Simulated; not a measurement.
# Bi2K2F12, PBE: a self-consistent calculation at fixed positions

Program: an electronic-structure code (development build), plane waves with its own PAW datasets. The cell is disordered. It was generated, and needn't be a real material.

## Input

Lengths are in Å, energies in eV and positions fractional. Keys for the starting density, mixing and convergence are left out.

```yaml
crystal:
  lattice:
    - [5.923631, 0.887153, -0.340642]
    - [0.17743, 7.263119, 0.659255]
    - [0.525569, -1.892409, 6.329454]
  atoms:
    - { symbol: Bi, position: [0.639322, 0.195117, 0.145123] }
    - { symbol: Bi, position: [0.853841, 0.842483, 0.780439] }
    - { symbol: K, position: [0.836179, 0.314302, 0.67337] }
    - { symbol: K, position: [0.451186, 0.711747, 0.111184] }
    - { symbol: F, position: [0.321612, 0.23405, 0.421983] }
    - { symbol: F, position: [0.427622, 0.83011, 0.613077] }
    - { symbol: F, position: [0.250881, 0.038841, 0.8854] }
    - { symbol: F, position: [0.094352, 0.098829, 0.151999] }
    - { symbol: F, position: [0.904932, 0.449186, 0.189331] }
    - { symbol: F, position: [0.781685, 0.626029, 0.435222] }
    - { symbol: F, position: [0.002773, 0.597122, 0.005651] }
    - { symbol: F, position: [0.193773, 0.467146, 0.32949] }
    - { symbol: F, position: [0.393763, 0.105787, 0.653165] }
    - { symbol: F, position: [0.190702, 0.009717, 0.439564] }
    - { symbol: F, position: [0.379434, 0.33081, 0.870714] }
    - { symbol: F, position: [0.780158, 0.932728, 0.357944] }
kpoints:
  mp_grid: { grid: [3, 3, 3], shift: [0.5, 0.0, 0.5] }
magnetization:
  spin_polarized: false
scf:
  occupations: { method: fermi_dirac }
  lower_state_search: "off"
hamiltonian:
  pseudopotentials: { kind: paw }
  xc: pbe
basis:
  ecutwfc: 420
```

## Result

- Free energy: -37548.4594 eV per cell, -2346.7787 eV per atom (its zero depends on the PAW datasets)
- Energy extrapolated to zero smearing: -37548.2612 eV per cell
- Valence electrons: 132
- k-points at the start of the run: 14
- Spin: not polarised

Electrons near each atom are the smooth valence density's integral over a sphere (radii in Å: Bi 1.40, K 1.40, F 0.96). The spheres may overlap, only waves up to 11 Å⁻¹ are summed, and the values aren't ionic charges.

| Atom | Electrons |
|---|---|
| Bi 1 | 12.36 |
| Bi 2 | 12.35 |
| K 3 | 7.78 |
| K 4 | 7.79 |
| F 5 | 6.46 |
| F 6 | 6.49 |
| F 7 | 6.49 |
| F 8 | 6.49 |
| F 9 | 6.49 |
| F 10 | 6.52 |
| F 11 | 6.54 |
| F 12 | 6.46 |
| F 13 | 6.42 |
| F 14 | 6.46 |
| F 15 | 6.54 |
| F 16 | 6.56 |

Long-wave Fourier components of the smooth valence density, as its integral over the cell times exp(-iG·r), in electrons:

| h k l | d, Å | Re | Im |
|---|---|---|---|
| 0 1 0 | 7.054 | 13.9 | -9.62 |
| 0 0 1 | 6.498 | 0.37 | -8.13 |
| 1 0 0 | 5.915 | 2.44 | -0.69 |
| 0 1 -1 | 5.327 | 1.51 | -13.7 |
| 1 1 0 | 4.955 | -21.5 | -0.60 |
| 1 0 1 | 4.407 | 5.27 | -2.98 |
| 0 1 1 | 4.372 | -14.1 | 8.39 |
| 1 0 -1 | 4.342 | 1.31 | 6.49 |
| 1 -1 0 | 4.203 | 3.86 | -14.7 |
| 1 1 -1 | 4.202 | 10.4 | 12.3 |
| 1 -1 1 | 3.753 | 3.87 | 5.55 |
| 1 1 1 | 3.722 | 9.59 | 4.94 |
| 0 2 0 | 3.527 | -1.37 | -2.82 |
| 0 2 -1 | 3.391 | 13.1 | 1.90 |

This state isn't known to be the ground state.
